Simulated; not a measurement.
# C4SiOH8, r2SCAN: a self-consistent calculation at fixed positions

Program: an electronic-structure code (development build), plane waves with its own PAW datasets. The system is an isolated atom, molecule or cluster in a periodic box.

## Input

Lengths are in Å, energies in eV and positions fractional. Keys for the starting density, mixing and convergence are left out.

```yaml
crystal:
  lattice:
    - [12.507938, 0.0, 0.0]
    - [0.0, 13.86611, 0.0]
    - [0.0, 0.0, 11.130163]
  atoms:
    - { symbol: C, position: [0.603498705, 0.467272229, 0.556811723] }
    - { symbol: Si, position: [0.516409034, 0.371869171, 0.476501839] }
    - { symbol: C, position: [0.367354234, 0.418966573, 0.47268284] }
    - { symbol: O, position: [0.364643215, 0.503874627, 0.551147157] }
    - { symbol: C, position: [0.398643231, 0.583340126, 0.489591109] }
    - { symbol: C, position: [0.415651454, 0.658011119, 0.440262436] }
    - { symbol: H, position: [0.588688272, 0.537161531, 0.510203327] }
    - { symbol: H, position: [0.683092997, 0.441917414, 0.538936788] }
    - { symbol: H, position: [0.589178346, 0.467160365, 0.643863889] }
    - { symbol: H, position: [0.523304638, 0.285866256, 0.528232464] }
    - { symbol: H, position: [0.548727954, 0.363536981, 0.356136111] }
    - { symbol: H, position: [0.350649737, 0.439751729, 0.395073739] }
    - { symbol: H, position: [0.316907003, 0.364796924, 0.5054087] }
    - { symbol: H, position: [0.446019459, 0.714133744, 0.38620122] }
kpoints:
  mp_grid: { grid: [1, 1, 1], shift: [0.0, 0.0, 0.0] }
magnetization:
  spin_polarized: false
scf:
  occupations: { method: fermi_dirac, width: 0.0117 }
  lower_state_search: "off"
hamiltonian:
  pseudopotentials: { kind: paw }
  xc: r2scan
basis:
  ecutwfc: 500
```

## Result

- Free energy: -2337.3212 eV per cell, -166.9515 eV per atom (its zero depends on the PAW datasets)
- Energy extrapolated to zero smearing: -2337.3212 eV per cell
- Valence electrons: 34
- k-points at the start of the run: 1
- Spin: not polarised

Electrons near each atom are the smooth valence density's integral over a sphere (radii in Å: C 1.06, Si 1.40, O 0.95, H 0.66). The spheres may overlap, only waves up to 11 Å⁻¹ are summed, and the values aren't ionic charges.

| Atom | Electrons |
|---|---|
| C 1 | 4.60 |
| Si 2 | 4.33 |
| C 3 | 4.74 |
| O 4 | 5.94 |
| C 5 | 4.83 |
| C 6 | 4.60 |
| H 7 | 0.84 |
| H 8 | 0.89 |
| H 9 | 1.01 |
| H 10 | 0.84 |
| H 11 | 0.79 |
| H 12 | 1.12 |
| H 13 | 0.94 |
| H 14 | 0.87 |

Long-wave Fourier components of the smooth valence density, as its integral over the cell times exp(-iG·r), in electrons:

| h k l | d, Å | Re | Im |
|---|---|---|---|
| 0 1 0 | 13.866 | -26.8 | -2.09 |
| 1 0 0 | 12.508 | -25.5 | -8.47 |
| 0 0 1 | 11.130 | -30.5 | -0.30 |
| 1 1 0 | 9.288 | 21.9 | 8.02 |
| 1 -1 0 | 9.288 | 17.2 | 5.27 |
| 0 1 1 | 8.680 | 25.0 | 0.66 |
| 0 1 -1 | 8.680 | 23.1 | 2.96 |
| 1 0 1 | 8.315 | 21.1 | 8.73 |
| 1 0 -1 | 8.315 | 24.5 | 7.36 |
| 1 1 1 | 7.131 | -19.1 | -7.26 |
| 1 1 -1 | 7.131 | -19.7 | -7.74 |
| 1 -1 1 | 7.131 | -13.6 | -4.32 |
| 1 -1 -1 | 7.131 | -17.6 | -6.11 |
| 0 2 0 | 6.933 | 12.2 | 3.79 |

This state isn't known to be the ground state.
